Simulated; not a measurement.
# MnF3K, LDA +U: a self-consistent calculation at fixed positions

Program: an electronic-structure code (development build), plane waves with its own PAW datasets. The cell is a known structure type with other elements put in, at an estimated volume. It was generated, and needn't be a real material.

## Input

Lengths are in Å, energies in eV and positions fractional. Keys for the starting density, mixing and convergence are left out.

```yaml
crystal:
  lattice:
    - [4.3408742, 0.0, 0.0]
    - [0.0, 4.3408742, 0.0]
    - [0.0, 0.0, 4.3408742]
  atoms:
    - { symbol: Mn, position: [0.0, 0.0, 0.0], spin: 5.0 }
    - { symbol: F, position: [0.5, 0.0, 0.0] }
    - { symbol: F, position: [0.0, 0.5, 0.0] }
    - { symbol: F, position: [0.0, 0.0, 0.5] }
    - { symbol: K, position: [0.5, 0.5, 0.5] }
kpoints:
  mp_grid: { grid: [4, 4, 4], shift: [0.5, 0.5, 0.5] }
magnetization:
  spin_polarized: true
scf:
  occupations: { method: gaussian, width: 0.0122 }
hamiltonian:
  pseudopotentials: { kind: paw }
  xc: lda
  hubbard:
    projectors: all-electron-ortho-atomic
    sites: [{ species: Mn, l: d, u_eff: 6.08 }]
basis:
  ecutwfc: 420
```

## Result

- Free energy: -7721.4846 eV per cell, -1544.2969 eV per atom (its zero depends on the PAW datasets)
- Energy extrapolated to zero smearing: -7721.4846 eV per cell
- Valence electrons: 45
- k-points at the start of the run: 4
- Spin: collinear
- Total spin moment of the cell: about 5.0 μB

Electrons near each atom are the smooth valence density's integral over a sphere (radii in Å: Mn 1.40, F 0.96, K 1.40). The spheres may overlap, only waves up to 11 Å⁻¹ are summed, and the values aren't ionic charges. The spin moments are the program's own, from other spheres that don't overlap.

| Atom | Electrons | Spin moment, μB |
|---|---|---|
| Mn 1 | 13.92 | 4.30 |
| F 2 | 6.67 | 0.04 |
| F 3 | 6.67 | 0.04 |
| F 4 | 6.67 | 0.04 |
| K 5 | 7.78 | 0.00 |

Eigenvalues of the Hubbard occupation matrices (spin up; spin down):

- Mn 1 3d: 1.00 1.00 1.00 1.00 1.00; 0.02 0.02 0.02 0.06 0.06

Long-wave Fourier components of the smooth valence density, as its integral over the cell times exp(-iG·r), in electrons:

| h k l | d, Å | Re | Im |
|---|---|---|---|
| 0 0 1 | 4.341 | 11.9 | 0.00 |
| 0 1 0 | 4.341 | 11.9 | 0.00 |
| 1 0 0 | 4.341 | 11.9 | 0.00 |
| 0 1 1 | 3.070 | 9.94 | 0.00 |
| 0 1 -1 | 3.070 | 9.94 | 0.00 |
| 1 0 1 | 3.070 | 9.94 | 0.00 |
| 1 0 -1 | 3.070 | 9.94 | 0.00 |
| 1 1 0 | 3.070 | 9.94 | 0.00 |
| 1 -1 0 | 3.070 | 9.94 | 0.00 |
| 1 1 1 | 2.506 | -9.67 | 0.00 |
| 1 1 -1 | 2.506 | -9.67 | 0.00 |
| 1 -1 1 | 2.506 | -9.67 | 0.00 |
| 1 -1 -1 | 2.506 | -9.67 | 0.00 |
| 0 0 2 | 2.170 | 24.6 | 0.00 |

This state isn't known to be the ground state.
